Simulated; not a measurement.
# ZnHO6Sr2, a composed functional: a self-consistent calculation at fixed positions

Program: an electronic-structure code (development build), plane waves with its own PAW datasets. The cell is a known structure type with other elements put in, then strained and with its atoms displaced. It was generated, and needn't be a real material.

## Input

Lengths are in Å, energies in eV and positions fractional. Keys for the starting density, mixing and convergence are left out.

```yaml
crystal:
  lattice:
    - [0.029277, 3.785471, 3.717046]
    - [3.892295, -0.067968, 3.81429]
    - [3.814841, 3.805262, 0.009486]
  atoms:
    - { symbol: Zn, position: [0.494215, 0.473606, 0.537283] }
    - { symbol: H, position: [0.977745, 0.02794, 0.999812] }
    - { symbol: O, position: [0.715926, 0.263892, 0.264952] }
    - { symbol: O, position: [0.224576, 0.726288, 0.29054] }
    - { symbol: O, position: [0.275195, 0.712216, 0.728315] }
    - { symbol: O, position: [0.727973, 0.289243, 0.732751] }
    - { symbol: O, position: [0.26482, 0.282456, 0.722293] }
    - { symbol: O, position: [0.702836, 0.733523, 0.260396] }
    - { symbol: Sr, position: [0.243375, 0.264396, 0.226844] }
    - { symbol: Sr, position: [0.772964, 0.7512, 0.729083] }
kpoints:
  mp_grid: { grid: [4, 4, 4], shift: [0.5, 0.0, 0.5] }
magnetization:
  spin_polarized: false
scf:
  occupations: { method: gaussian, width: 0.0317 }
  lower_state_search: "off"
hamiltonian:
  pseudopotentials: { kind: paw }
  xc: { exchange: r2scan, correlation: pbe }
basis:
  ecutwfc: 500
```

## Result

- Free energy: -13852.8189 eV per cell, -1385.2819 eV per atom (its zero depends on the PAW datasets)
- Energy extrapolated to zero smearing: -13852.8172 eV per cell
- Valence electrons: 69
- k-points at the start of the run: 32
- Spin: not polarised

Electrons near each atom are the smooth valence density's integral over a sphere (radii in Å: Zn 1.40, H 0.66, O 0.95, Sr 1.40). The spheres may overlap, only waves up to 11 Å⁻¹ are summed, and the values aren't ionic charges.

| Atom | Electrons |
|---|---|
| Zn 1 | 15.35 |
| H 2 | 0.31 |
| O 3 | 5.56 |
| O 4 | 5.52 |
| O 5 | 5.69 |
| O 6 | 5.72 |
| O 7 | 5.76 |
| O 8 | 5.57 |
| Sr 9 | 8.06 |
| Sr 10 | 8.11 |

Long-wave Fourier components of the smooth valence density, as its integral over the cell times exp(-iG·r), in electrons:

| h k l | d, Å | Re | Im |
|---|---|---|---|
| 0 1 0 | 4.492 | -15.0 | -1.68 |
| 1 1 1 | 4.387 | -12.8 | -0.10 |
| 0 0 1 | 4.372 | -13.0 | 2.34 |
| 1 0 0 | 4.341 | -11.6 | -0.54 |
| 0 1 1 | 3.838 | 8.29 | -3.95 |
| 1 0 1 | 3.828 | 7.80 | -1.48 |
| 1 1 0 | 3.759 | 8.13 | 4.53 |
| 1 -1 0 | 2.727 | 8.52 | -0.90 |
| 1 2 1 | 2.724 | 8.70 | -1.36 |
| 0 1 -1 | 2.713 | 8.07 | 2.58 |
| 1 1 2 | 2.694 | 7.63 | -0.15 |
| 2 1 1 | 2.652 | 8.43 | -1.78 |
| 1 0 -1 | 2.649 | 7.61 | 1.96 |
| 0 2 1 | 2.340 | -6.05 | -0.05 |

This state isn't known to be the ground state.
